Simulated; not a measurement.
# Ba2Cd2Sb2F2, PBEsol with spin-orbit coupling: a self-consistent calculation at fixed positions

Program: an electronic-structure code (development build), plane waves with its own PAW datasets. The cell is strained, with displaced atoms. It was generated, and needn't be a real material.

## Input

Lengths are in Å, energies in eV and positions fractional. Keys for the starting density, mixing and convergence are left out.

```yaml
crystal:
  lattice:
    - [4.666269, 0.076917, -0.028766]
    - [0.076917, 4.555449, -0.001384]
    - [-0.061185, -0.002943, 9.854666]
  atoms:
    - { symbol: Ba, position: [0.247894, 0.277104, 0.338145] }
    - { symbol: Ba, position: [0.767895, 0.796296, 0.631586] }
    - { symbol: Cd, position: [0.238267, 0.745469, 0.994327] }
    - { symbol: Cd, position: [0.782163, 0.275659, 0.992868] }
    - { symbol: Sb, position: [0.256942, 0.256618, 0.813028] }
    - { symbol: Sb, position: [0.770117, 0.724374, 0.18161] }
    - { symbol: F, position: [0.280755, 0.75686, 0.513153] }
    - { symbol: F, position: [0.732412, 0.218594, 0.498202] }
kpoints:
  mp_grid: { grid: [4, 4, 2], shift: [0.0, 0.0, 0.0] }
magnetization:
  noncollinear: true
  spin_orbit: true
scf:
  occupations: { method: gaussian, width: 0.0335 }
hamiltonian:
  pseudopotentials: { kind: paw_fr }
  xc: pbesol
basis:
  ecutwfc: 420
```

## Result

- Free energy: -42538.1437 eV per cell, -5317.2680 eV per atom (its zero depends on the PAW datasets)
- Energy extrapolated to zero smearing: -42538.1437 eV per cell
- Valence electrons: 104
- k-points at the start of the run: 20
- Spin: spinor wavefunctions, with every site's spin moment under 0.01 μB

Electrons near each atom are the smooth valence density's integral over a sphere (radii in Å: Ba 1.40, Cd 1.40, Sb 1.40, F 0.96). The spheres may overlap, only waves up to 11 Å⁻¹ are summed, and the values aren't ionic charges.

| Atom | Electrons |
|---|---|
| Ba 1 | 7.32 |
| Ba 2 | 7.39 |
| Cd 3 | 18.74 |
| Cd 4 | 18.75 |
| Sb 5 | 13.19 |
| Sb 6 | 13.21 |
| F 7 | 6.67 |
| F 8 | 6.69 |

Long-wave Fourier components of the smooth valence density, as its integral over the cell times exp(-iG·r), in electrons:

| h k l | d, Å | Re | Im |
|---|---|---|---|
| 0 0 1 | 9.854 | 25.3 | 1.22 |
| 0 0 2 | 4.927 | 26.9 | 0.55 |
| 1 0 0 | 4.664 | 4.36 | -0.30 |
| 0 1 0 | 4.554 | -3.25 | 0.08 |
| 1 0 -1 | 4.236 | -6.07 | 0.36 |
| 1 0 1 | 4.196 | 18.6 | -2.15 |
| 0 1 -1 | 4.134 | -17.5 | -3.35 |
| 0 1 1 | 4.133 | 5.53 | 2.67 |
| 1 0 -2 | 3.408 | -19.4 | 3.08 |
| 1 0 2 | 3.366 | 22.3 | 0.73 |
| 0 1 -2 | 3.345 | -22.8 | 3.41 |
| 0 1 2 | 3.344 | 23.2 | 1.10 |
| 1 1 0 | 3.314 | 11.8 | -0.52 |
| 0 0 3 | 3.285 | 5.96 | 5.89 |

This state isn't known to be the ground state.
